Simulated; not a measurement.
# PrH2, PBE: a self-consistent calculation at fixed positions

Program: an electronic-structure code (development build), plane waves with its own PAW datasets. The cell is a known structure type with other elements put in, then strained and with its atoms displaced. It was generated, and needn't be a real material.

## Input

Lengths are in Å, energies in eV and positions fractional. Keys for the starting density, mixing and convergence are left out.

```yaml
crystal:
  lattice:
    - [0.004338, 2.616169, 2.615973]
    - [2.626282, -0.001802, 2.622113]
    - [2.625919, 2.621946, -0.001439]
  atoms:
    - { symbol: Pr, position: [0.015946, 0.984036, 0.004556] }
    - { symbol: H, position: [0.233703, 0.239873, 0.271847] }
    - { symbol: H, position: [0.748092, 0.743116, 0.746536] }
kpoints:
  mp_grid: { grid: [6, 6, 6], shift: [0.5, 0.5, 0.5] }
magnetization:
  spin_polarized: false
scf:
  occupations: { method: fermi_dirac }
  lower_state_search: "off"
hamiltonian:
  pseudopotentials: { kind: paw }
  xc: pbe
basis:
  ecutwfc: 420
```

## Result

- Free energy: -6967.3871 eV per cell, -2322.4624 eV per atom (its zero depends on the PAW datasets)
- Energy extrapolated to zero smearing: -6967.1881 eV per cell
- Valence electrons: 15
- k-points at the start of the run: 108
- Spin: not polarised

Electrons near each atom are the smooth valence density's integral over a sphere (radii in Å: Pr 1.40, H 0.66). The spheres may overlap, only waves up to 11 Å⁻¹ are summed, and the values aren't ionic charges.

| Atom | Electrons |
|---|---|
| Pr 1 | 10.48 |
| H 2 | 0.71 |
| H 3 | 0.71 |

Long-wave Fourier components of the smooth valence density, as the integral over the cell of the density times exp(-iG·r), in electrons:

| h k l | d, Å | Re | Im |
|---|---|---|---|
| 0 1 0 | 3.030 | 5.61 | 0.56 |
| 0 0 1 | 3.029 | 5.49 | -0.15 |
| 1 1 1 | 3.027 | 5.64 | -0.15 |
| 1 0 0 | 3.021 | 5.63 | -0.55 |
| 0 1 1 | 2.624 | 3.19 | 0.34 |
| 1 0 1 | 2.620 | 3.15 | -0.59 |
| 1 1 0 | 2.620 | 3.20 | -0.16 |
| 1 2 1 | 1.856 | 2.75 | 0.23 |
| 1 1 2 | 1.855 | 2.75 | -0.11 |
| 0 1 -1 | 1.855 | 2.73 | 0.34 |
| 1 -1 0 | 1.853 | 2.71 | -0.37 |
| 1 0 -1 | 1.852 | 2.73 | -0.03 |
| 2 1 1 | 1.850 | 2.71 | -0.14 |
| 1 2 2 | 1.583 | 0.77 | 0.03 |

This state isn't known to be the ground state. Spin polarisation was switched off, and a magnetic state may lie much lower.
